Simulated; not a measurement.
# P6, PBE: a self-consistent calculation at fixed positions

Program: an electronic-structure code (development build), plane waves with its own PAW datasets. The cell is a slab in vacuum. It was generated, and needn't be a real material.

## Input

Lengths are in Å, energies in eV and positions fractional. Keys for the starting density, mixing and convergence are left out.

```yaml
crystal:
  lattice:
    - [3.457426, 0.0, 0.0]
    - [-0.017932, 3.766565, 0.0]
    - [0.0, 0.0, 18.133323]
  atoms:
    - { symbol: P, position: [0.036507, 0.494399, 0.070924] }
    - { symbol: P, position: [0.500065, 0.06415, 0.19814] }
    - { symbol: P, position: [0.033407, 0.663024, 0.333463] }
    - { symbol: P, position: [0.486143, 0.090979, 0.073027] }
    - { symbol: P, position: [0.953264, 0.635305, 0.212947] }
    - { symbol: P, position: [0.473004, 0.229982, 0.357373] }
kpoints:
  mp_grid: { grid: [5, 5, 1], shift: [0.5, 0.0, 0.0] }
magnetization:
  spin_polarized: false
scf:
  occupations: { method: fermi_dirac }
  lower_state_search: "off"
hamiltonian:
  pseudopotentials: { kind: paw }
  xc: pbe
basis:
  ecutwfc: 420
```

## Result

- Free energy: -4532.5611 eV per cell, -755.4269 eV per atom (its zero depends on the PAW datasets)
- Energy extrapolated to zero smearing: -4532.5317 eV per cell
- Valence electrons: 30
- k-points at the start of the run: 13
- Spin: not polarised

Electrons near each atom are the smooth valence density's integral over a sphere (radii in Å: P 1.39). The spheres may overlap, only waves up to 11 Å⁻¹ are summed, and the values aren't ionic charges.

| Atom | Electrons |
|---|---|
| P 1 | 4.49 |
| P 2 | 4.58 |
| P 3 | 4.57 |
| P 4 | 4.64 |
| P 5 | 4.68 |
| P 6 | 4.29 |

Long-wave Fourier components of the smooth valence density, as its integral over the cell times exp(-iG·r), in electrons:

| h k l | d, Å | Re | Im |
|---|---|---|---|
| 0 0 1 | 18.133 | 5.93 | -21.5 |
| 0 0 2 | 9.067 | -5.17 | -3.47 |
| 0 0 3 | 6.044 | 3.28 | -4.11 |
| 0 0 4 | 4.533 | -3.17 | -4.63 |
| 0 1 0 | 3.767 | -0.78 | -0.95 |
| 0 1 1 | 3.688 | 0.53 | -0.17 |
| 0 1 -1 | 3.688 | 0.29 | -1.11 |
| 0 0 5 | 3.627 | 0.84 | -0.11 |
| 0 1 2 | 3.478 | -0.34 | -3.12 |
| 0 1 -2 | 3.478 | 0.24 | -0.96 |
| 1 0 0 | 3.457 | -0.17 | -0.92 |
| 1 0 1 | 3.396 | -0.30 | -0.10 |
| 1 0 -1 | 3.396 | 0.47 | 0.04 |
| 1 0 2 | 3.231 | -0.21 | -0.45 |

This state isn't known to be the ground state.
